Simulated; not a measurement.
# C2OH6, r2SCAN: a self-consistent calculation at fixed positions

Program: an electronic-structure code (development build), plane waves with its own PAW datasets. The system is an isolated atom, molecule or cluster in a periodic box.

## Input

Lengths are in Å, energies in eV and positions fractional. Keys for the starting density, mixing and convergence are left out.

```yaml
crystal:
  lattice:
    - [13.271335, 0.0, 0.0]
    - [0.0, 13.09, 0.0]
    - [0.0, 0.0, 11.920006]
  atoms:
    - { symbol: C, position: [0.450235574, 0.581730718, 0.458214217], spin: 0.3333 }
    - { symbol: O, position: [0.465022767, 0.474945712, 0.4450289], spin: 0.3333 }
    - { symbol: C, position: [0.563173115, 0.456623335, 0.488586897], spin: 0.3333 }
    - { symbol: H, position: [0.378749362, 0.600828158, 0.425367998] }
    - { symbol: H, position: [0.448885487, 0.59503782, 0.542807126] }
    - { symbol: H, position: [0.503427389, 0.628104313, 0.420071361] }
    - { symbol: H, position: [0.55759586, 0.467722713, 0.579928639] }
    - { symbol: H, position: [0.577274744, 0.371895687, 0.478612176] }
    - { symbol: H, position: [0.621250638, 0.492455808, 0.454141784] }
kpoints:
  mp_grid: { grid: [1, 1, 1], shift: [0.0, 0.0, 0.0] }
magnetization:
  spin_polarized: true
scf:
  occupations: { method: fermi_dirac, width: 0.062 }
hamiltonian:
  pseudopotentials: { kind: paw }
  xc: r2scan
basis:
  ecutwfc: 500
total_charge: -1
```

## Result

- Free energy: -1168.2565 eV per cell, -129.8063 eV per atom (its zero depends on the PAW datasets)
- Energy extrapolated to zero smearing: -1168.2527 eV per cell
- Valence electrons: 21
- k-points at the start of the run: 1
- Spin: collinear, with every site's spin moment under 0.01 μB

Electrons near each atom are the smooth valence density's integral over a sphere (radii in Å: C 1.06, O 0.95, H 0.66). The spheres may overlap, only waves up to 11 Å⁻¹ are summed, and the values aren't ionic charges.

| Atom | Electrons |
|---|---|
| C 1 | 4.96 |
| O 2 | 5.98 |
| C 3 | 4.83 |
| H 4 | 0.93 |
| H 5 | 0.98 |
| H 6 | 0.96 |
| H 7 | 0.88 |
| H 8 | 0.84 |
| H 9 | 1.02 |

Long-wave Fourier components of the smooth valence density, as its integral over the cell times exp(-iG·r), in electrons:

| h k l | d, Å | Re | Im |
|---|---|---|---|
| 1 0 0 | 13.271 | -18.1 | -0.53 |
| 0 1 0 | 13.090 | -17.8 | 0.74 |
| 0 0 1 | 11.920 | -18.5 | -3.89 |
| 1 1 0 | 9.319 | 17.9 | -0.26 |
| 1 -1 0 | 9.319 | 14.5 | 1.05 |
| 1 0 1 | 8.868 | 16.0 | 3.95 |
| 1 0 -1 | 8.868 | 17.5 | -3.12 |
| 0 1 1 | 8.813 | 17.0 | 2.86 |
| 0 1 -1 | 8.813 | 16.0 | -4.02 |
| 1 1 1 | 7.342 | -16.3 | -3.14 |
| 1 1 -1 | 7.342 | -16.9 | 3.60 |
| 1 -1 1 | 7.342 | -12.4 | -3.72 |
| 1 -1 -1 | 7.342 | -14.6 | 2.10 |
| 2 0 0 | 6.636 | 13.4 | 1.21 |

This state isn't known to be the ground state.
